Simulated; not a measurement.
# SmAs, PBE: a self-consistent calculation at fixed positions

Program: an electronic-structure code (development build), plane waves with its own PAW datasets. The cell matches entry 9008714 of the Crystallography Open Database, at 0.985 times its volume per atom.

## Input

Lengths are in Å, energies in eV and positions fractional. Keys for the starting density, mixing and convergence are left out.

```yaml
crystal:
  lattice:
    - [0.0, 2.946029, 2.946029]
    - [2.946029, 0.0, 2.946029]
    - [2.946029, 2.946029, 0.0]
  atoms:
    - { symbol: Sm, position: [0.0, 0.0, 0.0] }
    - { symbol: As, position: [0.5, 0.5, 0.5] }
kpoints:
  mp_grid: { grid: [5, 5, 5], shift: [0.0, 0.0, 0.0] }
magnetization:
  spin_polarized: false
scf:
  occupations: { method: fermi_dirac }
  lower_state_search: "off"
hamiltonian:
  pseudopotentials: { kind: paw }
  xc: pbe
basis:
  ecutwfc: 420
```

## Result

- Free energy: -13099.0139 eV per cell, -6549.5069 eV per atom (its zero depends on the PAW datasets)
- Energy extrapolated to zero smearing: -13098.6134 eV per cell
- Valence electrons: 31
- k-points at the start of the run: 10
- Spin: not polarised

Electrons near each atom are the smooth valence density's integral over a sphere (radii in Å: Sm 1.40, As 1.40). The spheres may overlap, only waves up to 11 Å⁻¹ are summed, and the values aren't ionic charges.

| Atom | Electrons |
|---|---|
| Sm 1 | 13.70 |
| As 2 | 14.19 |

Long-wave Fourier components of the smooth valence density, as its integral over the cell times exp(-iG·r), in electrons:

| h k l | d, Å | Re | Im |
|---|---|---|---|
| 1 1 1 | 3.402 | -1.28 | 0.00 |
| 0 0 1 | 3.402 | -1.28 | 0.00 |
| 0 1 0 | 3.402 | -1.28 | 0.00 |
| 1 0 0 | 3.402 | -1.28 | 0.00 |
| 0 1 1 | 2.946 | 18.4 | 0.00 |
| 1 0 1 | 2.946 | 18.4 | 0.00 |
| 1 1 0 | 2.946 | 18.4 | 0.00 |
| 0 1 -1 | 2.083 | 12.9 | 0.00 |
| 1 0 -1 | 2.083 | 12.9 | 0.00 |
| 1 1 2 | 2.083 | 12.9 | 0.00 |
| 1 2 1 | 2.083 | 12.9 | 0.00 |
| 1 -1 0 | 2.083 | 12.9 | 0.00 |
| 2 1 1 | 2.083 | 12.9 | 0.00 |
| 0 2 1 | 1.776 | -2.18 | 0.00 |

This state isn't known to be the ground state.
